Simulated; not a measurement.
# Ce4As4Pd4, PBE: a self-consistent calculation at fixed positions

Program: an electronic-structure code (development build), plane waves with its own PAW datasets. The cell is a known structure type with other elements put in, then strained and with its atoms displaced. It was generated, and needn't be a real material.

## Input

Lengths are in Å, energies in eV and positions fractional. Keys for the starting density, mixing and convergence are left out.

```yaml
crystal:
  lattice:
    - [7.421741, 0.017072, 0.369597]
    - [0.009761, 4.289918, -0.055284]
    - [0.361269, -0.094515, 7.48298]
  atoms:
    - { symbol: Ce, position: [0.019137, 0.222913, 0.73834] }
    - { symbol: Ce, position: [0.522812, 0.745177, 0.247414] }
    - { symbol: Ce, position: [0.480045, 0.257829, 0.779444] }
    - { symbol: Ce, position: [0.993823, 0.747995, 0.278244] }
    - { symbol: As, position: [0.206463, 0.246937, 0.078324] }
    - { symbol: As, position: [0.273617, 0.743311, 0.564431] }
    - { symbol: As, position: [0.745013, 0.222439, 0.399398] }
    - { symbol: As, position: [0.777216, 0.730917, 0.917138] }
    - { symbol: Pd, position: [0.277188, 0.272791, 0.408533] }
    - { symbol: Pd, position: [0.195957, 0.767509, 0.924191] }
    - { symbol: Pd, position: [0.779819, 0.263273, 0.060549] }
    - { symbol: Pd, position: [0.70439, 0.741577, 0.563489] }
kpoints:
  mp_grid: { grid: [3, 4, 3], shift: [0.5, 0.0, 0.0] }
magnetization:
  spin_polarized: false
scf:
  occupations: { method: fermi_dirac }
  lower_state_search: "off"
hamiltonian:
  pseudopotentials: { kind: paw }
  xc: pbe
basis:
  ecutwfc: 420
```

## Result

- Free energy: -73629.6026 eV per cell, -6135.8002 eV per atom (its zero depends on the PAW datasets)
- Energy extrapolated to zero smearing: -73629.1690 eV per cell
- Valence electrons: 180
- k-points at the start of the run: 19
- Spin: not polarised

Electrons near each atom are the smooth valence density's integral over a sphere (radii in Å: Ce 1.40, As 1.40, Pd 1.40). The spheres may overlap, only waves up to 11 Å⁻¹ are summed, and the values aren't ionic charges.

| Atom | Electrons |
|---|---|
| Ce 1 | 9.46 |
| Ce 2 | 9.46 |
| Ce 3 | 9.37 |
| Ce 4 | 9.47 |
| As 5 | 14.47 |
| As 6 | 14.46 |
| As 7 | 14.46 |
| As 8 | 14.43 |
| Pd 9 | 17.59 |
| Pd 10 | 17.60 |
| Pd 11 | 17.65 |
| Pd 12 | 17.53 |

Long-wave Fourier components of the smooth valence density, as its integral over the cell times exp(-iG·r), in electrons:

| h k l | d, Å | Re | Im |
|---|---|---|---|
| 0 0 1 | 7.454 | 0.74 | -3.59 |
| 1 0 0 | 7.395 | 4.86 | 0.06 |
| 1 0 1 | 5.527 | 19.4 | 1.67 |
| 1 0 -1 | 5.010 | 14.4 | 1.36 |
| 0 1 0 | 4.289 | -1.50 | 0.32 |
| 0 1 -1 | 3.760 | 21.4 | -5.96 |
| 0 0 2 | 3.727 | 31.8 | 10.7 |
| 1 1 0 | 3.720 | -0.46 | -2.47 |
| 1 -1 0 | 3.700 | 4.67 | 1.42 |
| 2 0 0 | 3.698 | -65.3 | -7.03 |
| 0 1 1 | 3.676 | -21.0 | -4.36 |
| 1 0 2 | 3.467 | 4.69 | 3.05 |
| 2 0 1 | 3.450 | 4.08 | -0.26 |
| 1 -1 1 | 3.412 | -2.46 | -8.80 |

This state isn't known to be the ground state.
